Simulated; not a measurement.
# Ca4Se4O11S, PBE: a self-consistent calculation at fixed positions

Program: an electronic-structure code (development build), plane waves with its own PAW datasets. The cell is a crystal's, with a point defect. It was generated, and needn't be a real material.

## Input

Lengths are in Å, energies in eV and positions fractional. Keys for the starting density, mixing and convergence are left out.

```yaml
crystal:
  lattice:
    - [6.963848, 0.273681, 0.167169]
    - [1.523848, -5.191285, 0.141578]
    - [-0.196538, 0.147883, -7.822233]
  atoms:
    - { symbol: Ca, position: [0.122483, 0.511968, 0.776232] }
    - { symbol: Ca, position: [0.648495, 0.535837, 0.754187] }
    - { symbol: Ca, position: [0.406203, 0.474984, 0.265583] }
    - { symbol: Ca, position: [0.885434, 0.500344, 0.234696] }
    - { symbol: Se, position: [0.000775, 0.966692, 0.007099] }
    - { symbol: Se, position: [0.49268, 0.012729, 0.987405] }
    - { symbol: Se, position: [0.043845, 0.03902, 0.543452] }
    - { symbol: Se, position: [0.47934, 0.99631, 0.460965] }
    - { symbol: O, position: [0.490502, 0.15155, 0.766596] }
    - { symbol: O, position: [0.98824, 0.154419, 0.754471] }
    - { symbol: S, position: [0.98294, 0.855835, 0.211197] }
    - { symbol: O, position: [0.508121, 0.803361, 0.256403] }
    - { symbol: O, position: [0.312611, 0.761868, 0.959454] }
    - { symbol: O, position: [0.806637, 0.718922, 0.950747] }
    - { symbol: O, position: [0.175574, 0.236235, 0.45347] }
    - { symbol: O, position: [0.743885, 0.194874, 0.445094] }
    - { symbol: O, position: [0.154045, 0.247554, 0.080735] }
    - { symbol: O, position: [0.657837, 0.236014, 0.042097] }
    - { symbol: O, position: [0.367291, 0.754991, 0.536923] }
    - { symbol: O, position: [0.829306, 0.723546, 0.539347] }
kpoints:
  mp_grid: { grid: [3, 4, 3], shift: [0.0, 0.0, 0.5] }
magnetization:
  spin_polarized: false
scf:
  occupations: { method: fermi_dirac }
  lower_state_search: "off"
hamiltonian:
  pseudopotentials: { kind: paw }
  xc: pbe
basis:
  ecutwfc: 420
```

## Result

- Free energy: -36279.4169 eV per cell, -1813.9708 eV per atom (its zero depends on the PAW datasets)
- Energy extrapolated to zero smearing: -36279.3757 eV per cell
- Valence electrons: 176
- k-points at the start of the run: 19
- Spin: not polarised

Electrons near each atom are the smooth valence density's integral over a sphere (radii in Å: Ca 1.40, Se 1.40, O 0.95, S 1.32). The spheres may overlap, only waves up to 11 Å⁻¹ are summed, and the values aren't ionic charges.

| Atom | Electrons |
|---|---|
| Ca 1 | 8.40 |
| Ca 2 | 8.46 |
| Ca 3 | 8.55 |
| Ca 4 | 8.71 |
| Se 5 | 15.78 |
| Se 6 | 15.18 |
| Se 7 | 15.75 |
| Se 8 | 15.33 |
| O 9 | 5.55 |
| O 10 | 5.71 |
| S 11 | 6.39 |
| O 12 | 5.67 |
| O 13 | 5.57 |
| O 14 | 5.60 |
| O 15 | 5.70 |
| O 16 | 5.46 |
| O 17 | 5.54 |
| O 18 | 5.60 |
| O 19 | 5.65 |
| O 20 | 5.45 |

Long-wave Fourier components of the smooth valence density, as its integral over the cell times exp(-iG·r), in electrons:

| h k l | d, Å | Re | Im |
|---|---|---|---|
| 0 0 1 | 7.810 | 4.06 | -0.53 |
| 1 0 0 | 6.755 | 0.58 | -1.97 |
| 0 1 0 | 5.244 | 35.1 | -0.02 |
| 1 0 -1 | 5.205 | 1.88 | -2.17 |
| 1 0 1 | 5.019 | 1.90 | 9.88 |
| 1 1 0 | 4.735 | -5.24 | -12.0 |
| 0 1 -1 | 4.438 | -3.14 | 2.97 |
| 0 1 1 | 4.274 | 0.98 | 5.77 |
| 1 1 -1 | 4.167 | -0.45 | 11.0 |
| 1 1 1 | 3.941 | 1.62 | 15.8 |
| 0 0 2 | 3.905 | 33.6 | 2.61 |
| 1 -1 0 | 3.728 | 1.17 | -2.37 |
| 1 0 -2 | 3.436 | 1.28 | 11.9 |
| 2 0 0 | 3.378 | 40.7 | 1.45 |

This state isn't known to be the ground state.
